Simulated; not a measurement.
# Fe4Ni4, r2SCAN: a self-consistent calculation at fixed positions

Program: an electronic-structure code (development build), plane waves with its own PAW datasets. The cell is strained, with displaced atoms. It was generated, and needn't be a real material.

## Input

Lengths are in Å, energies in eV and positions fractional. Keys for the starting density, mixing and convergence are left out.

```yaml
crystal:
  lattice:
    - [5.093138, 2.554417, 0.025741]
    - [0.013615, 5.081606, 0.00621]
    - [0.016005, 0.004391, 3.60737]
  atoms:
    - { symbol: Fe, position: [0.011334, 0.00386, 0.955024] }
    - { symbol: Fe, position: [0.991886, 0.490751, 0.967867] }
    - { symbol: Fe, position: [0.506952, 0.262818, 0.018534] }
    - { symbol: Fe, position: [0.492695, 0.752066, 0.040797] }
    - { symbol: Ni, position: [0.244171, 0.111761, 0.520557] }
    - { symbol: Ni, position: [0.245983, 0.639379, 0.483077] }
    - { symbol: Ni, position: [0.752061, 0.401407, 0.553714] }
    - { symbol: Ni, position: [0.739386, 0.873702, 0.503147] }
kpoints:
  mp_grid: { grid: [4, 4, 5], shift: [0.5, 0.0, 0.0] }
magnetization:
  spin_polarized: false
scf:
  occupations: { method: gaussian, width: 0.0851 }
  lower_state_search: "off"
hamiltonian:
  pseudopotentials: { kind: paw }
  xc: r2scan
basis:
  ecutwfc: 500
```

## Result

- Free energy: -41318.6269 eV per cell, -5164.8284 eV per atom (its zero depends on the PAW datasets)
- Energy extrapolated to zero smearing: -41318.5908 eV per cell
- Valence electrons: 136
- k-points at the start of the run: 40
- Spin: not polarised

Electrons near each atom are the smooth valence density's integral over a sphere (radii in Å: Fe 1.40, Ni 1.38). The spheres may overlap, only waves up to 11 Å⁻¹ are summed, and the values aren't ionic charges.

| Atom | Electrons |
|---|---|
| Fe 1 | 15.94 |
| Fe 2 | 15.93 |
| Fe 3 | 15.77 |
| Fe 4 | 15.97 |
| Ni 5 | 17.94 |
| Ni 6 | 17.87 |
| Ni 7 | 18.00 |
| Ni 8 | 17.82 |

Long-wave Fourier components of the smooth valence density, as its integral over the cell times exp(-iG·r), in electrons:

| h k l | d, Å | Re | Im |
|---|---|---|---|
| 1 0 0 | 5.086 | 0.11 | -0.34 |
| 1 1 0 | 4.556 | 1.31 | -7.57 |
| 0 1 0 | 4.536 | -0.74 | 2.93 |
| 0 0 1 | 3.607 | -8.86 | 6.90 |
| 1 0 1 | 2.955 | -4.76 | 10.1 |
| 1 0 -1 | 2.930 | 4.05 | -9.29 |
| 1 1 1 | 2.837 | 7.38 | 2.07 |
| 2 1 0 | 2.828 | -1.44 | -8.65 |
| 0 1 -1 | 2.826 | -7.94 | -4.72 |
| 0 1 1 | 2.821 | 4.61 | -5.21 |
| 1 1 -1 | 2.820 | -2.07 | 0.46 |
| 1 -1 0 | 2.814 | -0.74 | -2.79 |
| 2 0 0 | 2.543 | -8.78 | -3.24 |
| 1 2 0 | 2.541 | -7.93 | 1.19 |

This state isn't known to be the ground state.
